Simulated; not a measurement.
# O3DyCr, r2SCAN +U with spin-orbit coupling: a self-consistent calculation at fixed positions

Program: an electronic-structure code (development build), plane waves with its own PAW datasets. The cell is a known structure type with other elements put in, at an estimated volume. It was generated, and needn't be a real material.

## Input

Lengths are in Å, energies in eV and positions fractional. Keys for the starting density, mixing and convergence are left out.

```yaml
crystal:
  lattice:
    - [3.776416, 0.0, 0.0]
    - [0.0, 3.776416, 0.0]
    - [0.0, 0.0, 3.776416]
  atoms:
    - { symbol: O, position: [0.5, 0.5, 0.0] }
    - { symbol: O, position: [0.0, 0.5, 0.5] }
    - { symbol: O, position: [0.5, 0.0, 0.5] }
    - { symbol: Dy, position: [0.0, 0.0, 0.0], spin: 5, spin_axis: [0.0, 0.0, 1.0] }
    - { symbol: Cr, position: [0.5, 0.5, 0.5], spin: 3, spin_axis: [0.0, 0.0, 1.0] }
kpoints:
  mp_grid: { grid: [5, 5, 5], shift: [0.5, 0.5, 0.5] }
magnetization:
  noncollinear: true
  spin_orbit: true
scf:
  occupations: { method: fermi_dirac }
hamiltonian:
  pseudopotentials: { kind: paw_fr }
  xc: r2scan
  hubbard:
    projectors: all-electron-ortho-atomic
    sites:
      - { species: Cr, l: d, u_eff: 6.78 }
      - { species: Dy, l: f, u_eff: 5.0 }
basis:
  ecutwfc: 500
```

## Result

- Free energy: -15687.8807 eV per cell, -3137.5761 eV per atom (its zero depends on the PAW datasets)
- Energy extrapolated to zero smearing: -15687.8807 eV per cell
- Valence electrons: 52
- k-points at the start of the run: 125 (the crystal's symmetry wasn't imposed)
- Spin: spinor wavefunctions
- Total spin moment of the cell: about (0.0, 0.0, 8.0) μB

Electrons near each atom are the smooth valence density's integral over a sphere (radii in Å: O 0.95, Dy 1.40, Cr 1.40). The spheres may overlap, only waves up to 11 Å⁻¹ are summed, and the values aren't ionic charges. The spin moments are the program's own, under a smooth weight round each atom that overlaps its neighbours', so an atom can show some of a neighbour's spin and they needn't add up to the total.

| Atom | Electrons | Spin moment (x, y, z), μB |
|---|---|---|
| O 1 | 5.85 | 0.00, 0.00, 0.36 |
| O 2 | 5.85 | 0.00, 0.00, 0.36 |
| O 3 | 5.85 | 0.00, 0.00, 0.36 |
| Dy 4 | 17.47 | 0.00, 0.00, 4.84 |
| Cr 5 | 15.00 | 0.00, 0.00, 2.60 |

Eigenvalues of the Hubbard occupation matrices (spin and orbital together):

- Dy 4 4f: 0.00 0.00 0.01 0.01 0.01 1.00 1.00 1.00 1.00 1.00 1.00 1.00 1.00 1.00
- Cr 5 3d: 0.08 0.08 0.08 0.23 0.23 0.28 0.28 0.99 0.99 0.99

Long-wave Fourier components of the smooth valence density, as the integral over the cell of the density times exp(-iG·r), in electrons:

| h k l | d, Å | Re | Im |
|---|---|---|---|
| 0 0 1 | 3.776 | -1.29 | 0.00 |
| 0 1 0 | 3.776 | -1.31 | 0.00 |
| 1 0 0 | 3.776 | -1.31 | 0.00 |
| 0 1 1 | 2.670 | 15.7 | 0.00 |
| 0 1 -1 | 2.670 | 15.7 | 0.00 |
| 1 0 1 | 2.670 | 15.7 | 0.00 |
| 1 0 -1 | 2.670 | 15.7 | 0.00 |
| 1 1 0 | 2.670 | 15.7 | 0.00 |
| 1 -1 0 | 2.670 | 15.7 | 0.00 |
| 1 1 1 | 2.180 | 12.5 | 0.00 |
| 1 1 -1 | 2.180 | 12.5 | 0.00 |
| 1 -1 1 | 2.180 | 12.6 | 0.00 |
| 1 -1 -1 | 2.180 | 12.6 | 0.00 |
| 0 0 2 | 1.888 | 22.5 | 0.00 |

This state isn't known to be the ground state. An open f shell has many self-consistent states, and a run often ends in a higher one.
